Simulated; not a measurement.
# Ba2In4Ir2, PBEsol: a self-consistent calculation at fixed positions

Program: an electronic-structure code (development build), plane waves with its own PAW datasets. The cell is strained, with displaced atoms. It was generated, and needn't be a real material.

## Input

Lengths are in Å, energies in eV and positions fractional. Keys for the starting density, mixing and convergence are left out.

```yaml
crystal:
  lattice:
    - [4.463024, -0.067407, -0.131947]
    - [2.319043, -5.806235, -0.038891]
    - [0.239903, 0.037919, -8.123096]
  atoms:
    - { symbol: Ba, position: [0.10455, 0.884449, 0.750684] }
    - { symbol: Ba, position: [0.939287, 0.135375, 0.23154] }
    - { symbol: In, position: [0.341137, 0.289998, 0.937546] }
    - { symbol: In, position: [0.692068, 0.662322, 0.481245] }
    - { symbol: In, position: [0.695444, 0.656941, 0.050384] }
    - { symbol: In, position: [0.345, 0.320705, 0.542514] }
    - { symbol: Ir, position: [0.767303, 0.42426, 0.747022], spin: 1, spin_axis: [0.14451, -0.81942, 0.55467] }
    - { symbol: Ir, position: [0.238376, 0.572819, 0.252202], spin: 1, spin_axis: [0.103, 0.80718, -0.58125] }
kpoints:
  mp_grid: { grid: [5, 3, 3], shift: [0.5, 0.0, 0.0] }
magnetization:
  noncollinear: true
  spin_orbit: false
scf:
  occupations: { method: fermi_dirac }
hamiltonian:
  pseudopotentials: { kind: paw }
  xc: pbesol
basis:
  ecutwfc: 420
```

## Result

- Free energy: -57427.3101 eV per cell, -7178.4138 eV per atom (its zero depends on the PAW datasets)
- Energy extrapolated to zero smearing: -57427.2431 eV per cell
- Valence electrons: 106
- k-points at the start of the run: 23
- Spin: spinor wavefunctions, with every site's spin moment under 0.01 μB

Electrons near each atom are the smooth valence density's integral over a sphere (radii in Å: Ba 1.40, In 1.40, Ir 1.40). The spheres may overlap, only waves up to 11 Å⁻¹ are summed, and the values aren't ionic charges.

| Atom | Electrons |
|---|---|
| Ba 1 | 7.43 |
| Ba 2 | 7.41 |
| In 3 | 11.53 |
| In 4 | 11.59 |
| In 5 | 11.53 |
| In 6 | 11.55 |
| Ir 7 | 15.98 |
| Ir 8 | 15.85 |

Long-wave Fourier components of the smooth valence density, as its integral over the cell times exp(-iG·r), in electrons:

| h k l | d, Å | Re | Im |
|---|---|---|---|
| 0 0 1 | 8.112 | -0.49 | 2.64 |
| 0 1 0 | 5.770 | -35.4 | -2.90 |
| 0 1 -1 | 4.726 | -10.7 | -2.24 |
| 0 1 1 | 4.678 | 16.1 | -0.33 |
| 1 1 0 | 4.200 | -3.12 | -2.16 |
| 1 0 0 | 4.114 | -5.54 | 0.66 |
| 0 0 2 | 4.056 | -4.35 | -2.82 |
| 1 1 1 | 3.812 | 11.8 | -2.21 |
| 1 0 1 | 3.759 | -9.65 | -2.05 |
| 1 1 -1 | 3.653 | -12.7 | -0.48 |
| 1 0 -1 | 3.586 | 11.7 | 2.00 |
| 0 1 -2 | 3.335 | -1.51 | -0.80 |
| 0 1 2 | 3.302 | 4.92 | 2.31 |
| 1 1 2 | 2.997 | -32.5 | -0.61 |

This state isn't known to be the ground state.
